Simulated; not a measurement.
# SnCs2Ru6, r2SCAN: a self-consistent calculation at fixed positions

Program: an electronic-structure code (development build), plane waves with its own PAW datasets. The cell is a known structure type with other elements put in, at an estimated volume. It was generated, and needn't be a real material.

## Input

Lengths are in Å, energies in eV and positions fractional. Keys for the starting density, mixing and convergence are left out.

```yaml
crystal:
  lattice:
    - [0.0, 4.68803813, 4.68803813]
    - [4.68803813, 0.0, 4.68803813]
    - [4.68803813, 4.68803813, 0.0]
  atoms:
    - { symbol: Sn, position: [0.0, 0.0, 0.0] }
    - { symbol: Cs, position: [0.25, 0.25, 0.25] }
    - { symbol: Cs, position: [0.75, 0.75, 0.75] }
    - { symbol: Ru, position: [0.755, 0.245, 0.245] }
    - { symbol: Ru, position: [0.245, 0.755, 0.245] }
    - { symbol: Ru, position: [0.245, 0.755, 0.755] }
    - { symbol: Ru, position: [0.755, 0.245, 0.755] }
    - { symbol: Ru, position: [0.245, 0.245, 0.755] }
    - { symbol: Ru, position: [0.755, 0.755, 0.245] }
kpoints:
  mp_grid: { grid: [4, 4, 4], shift: [0.0, 0.0, 0.0] }
magnetization:
  spin_polarized: false
scf:
  occupations: { method: fermi_dirac }
  lower_state_search: "off"
hamiltonian:
  pseudopotentials: { kind: paw }
  xc: r2scan
basis:
  ecutwfc: 500
```

## Result

- Free energy: -52732.1654 eV per cell, -5859.1295 eV per atom (its zero depends on the PAW datasets)
- Energy extrapolated to zero smearing: -52731.7960 eV per cell
- Valence electrons: 128
- k-points at the start of the run: 8
- Spin: not polarised

Electrons near each atom are the smooth valence density's integral over a sphere (radii in Å: Sn 1.40, Cs 1.40, Ru 1.40). The spheres may overlap, only waves up to 11 Å⁻¹ are summed, and the values aren't ionic charges.

| Atom | Electrons |
|---|---|
| Sn 1 | 13.88 |
| Cs 2 | 6.75 |
| Cs 3 | 6.75 |
| Ru 4 | 14.97 |
| Ru 5 | 14.97 |
| Ru 6 | 14.97 |
| Ru 7 | 14.97 |
| Ru 8 | 14.97 |
| Ru 9 | 14.97 |

Long-wave Fourier components of the smooth valence density, as its integral over the cell times exp(-iG·r), in electrons:

| h k l | d, Å | Re | Im |
|---|---|---|---|
| 0 0 1 | 5.413 | 14.2 | 0.00 |
| 0 1 0 | 5.413 | 14.2 | 0.00 |
| 1 0 0 | 5.413 | 14.2 | 0.00 |
| 1 1 1 | 5.413 | 14.2 | 0.00 |
| 0 1 1 | 4.688 | 25.6 | 0.00 |
| 1 0 1 | 4.688 | 25.6 | 0.00 |
| 1 1 0 | 4.688 | 25.6 | 0.00 |
| 0 1 -1 | 3.315 | -4.86 | 0.00 |
| 1 0 -1 | 3.315 | -4.86 | 0.00 |
| 1 1 2 | 3.315 | -4.86 | 0.00 |
| 1 2 1 | 3.315 | -4.86 | 0.00 |
| 1 -1 0 | 3.315 | -4.86 | 0.00 |
| 2 1 1 | 3.315 | -4.86 | 0.00 |
| 0 1 2 | 2.827 | 7.03 | 0.00 |

This state isn't known to be the ground state.
